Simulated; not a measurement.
# Au7K4Ge2, PBEsol: a self-consistent calculation at fixed positions

Program: an electronic-structure code (development build), plane waves with its own PAW datasets. The cell is strained, with displaced atoms. It was generated, and needn't be a real material.

## Input

Lengths are in Å, energies in eV and positions fractional. Keys for the starting density, mixing and convergence are left out.

```yaml
crystal:
  lattice:
    - [6.520284, 0.004919, 0.020171]
    - [-3.255882, 5.497667, 0.093581]
    - [0.026433, -3.493027, 9.244194]
  atoms:
    - { symbol: Au, position: [0.989537, 0.00083, 0.027651] }
    - { symbol: K, position: [0.199639, 0.373536, 0.55459] }
    - { symbol: K, position: [0.836557, 0.602748, 0.422192] }
    - { symbol: Au, position: [0.74545, 0.011838, 0.738128] }
    - { symbol: Au, position: [0.779398, 0.531197, 0.746428] }
    - { symbol: Au, position: [0.202833, 0.959706, 0.742109] }
    - { symbol: Au, position: [0.178302, 0.035592, 0.234937] }
    - { symbol: Au, position: [0.8197, 0.07203, 0.23542] }
    - { symbol: Au, position: [0.200692, 0.456957, 0.283468] }
    - { symbol: Ge, position: [0.41255, 0.889565, 0.355759] }
    - { symbol: Ge, position: [0.524793, 0.125702, 0.627591] }
    - { symbol: K, position: [0.387679, 0.64904, 0.941722] }
    - { symbol: K, position: [0.682425, 0.415235, 0.055076] }
kpoints:
  mp_grid: { grid: [3, 4, 2], shift: [0.0, 0.0, 0.0] }
magnetization:
  spin_polarized: false
scf:
  occupations: { method: fermi_dirac }
  lower_state_search: "off"
hamiltonian:
  pseudopotentials: { kind: paw }
  xc: pbesol
basis:
  ecutwfc: 420
```

## Result

- Free energy: -105619.3439 eV per cell, -8124.5649 eV per atom (its zero depends on the PAW datasets)
- Energy extrapolated to zero smearing: -105619.2933 eV per cell
- Valence electrons: 197
- k-points at the start of the run: 14
- Spin: not polarised

Electrons near each atom are the smooth valence density's integral over a sphere (radii in Å: Au 1.40, K 1.40, Ge 1.40). The spheres may overlap, only waves up to 11 Å⁻¹ are summed, and the values aren't ionic charges.

| Atom | Electrons |
|---|---|
| Au 1 | 18.20 |
| K 2 | 7.87 |
| K 3 | 7.86 |
| Au 4 | 17.83 |
| Au 5 | 18.01 |
| Au 6 | 17.89 |
| Au 7 | 18.31 |
| Au 8 | 18.32 |
| Au 9 | 18.30 |
| Ge 10 | 13.20 |
| Ge 11 | 13.79 |
| K 12 | 7.82 |
| K 13 | 7.83 |

Long-wave Fourier components of the smooth valence density, as the integral over the cell of the density times exp(-iG·r), in electrons:

| h k l | d, Å | Re | Im |
|---|---|---|---|
| 0 0 1 | 9.308 | -2.48 | -4.45 |
| 1 0 0 | 5.528 | 17.5 | -0.92 |
| 1 -1 0 | 5.510 | 5.40 | -1.64 |
| 0 1 -1 | 5.356 | 16.7 | 5.36 |
| 0 1 0 | 5.182 | 43.5 | -8.46 |
| 1 -1 1 | 5.177 | 57.9 | -7.11 |
| 1 0 -1 | 5.163 | 45.9 | 25.2 |
| 0 0 2 | 4.654 | -59.8 | -7.92 |
| 1 0 1 | 4.427 | -10.3 | -7.18 |
| 1 -1 -1 | 4.400 | -5.12 | 10.8 |
| 0 1 -2 | 4.242 | -3.85 | 25.0 |
| 0 1 1 | 3.993 | 0.66 | 2.00 |
| 1 -1 2 | 3.929 | -1.75 | -9.61 |
| 1 0 -2 | 3.911 | -21.0 | 3.83 |

This state isn't known to be the ground state.
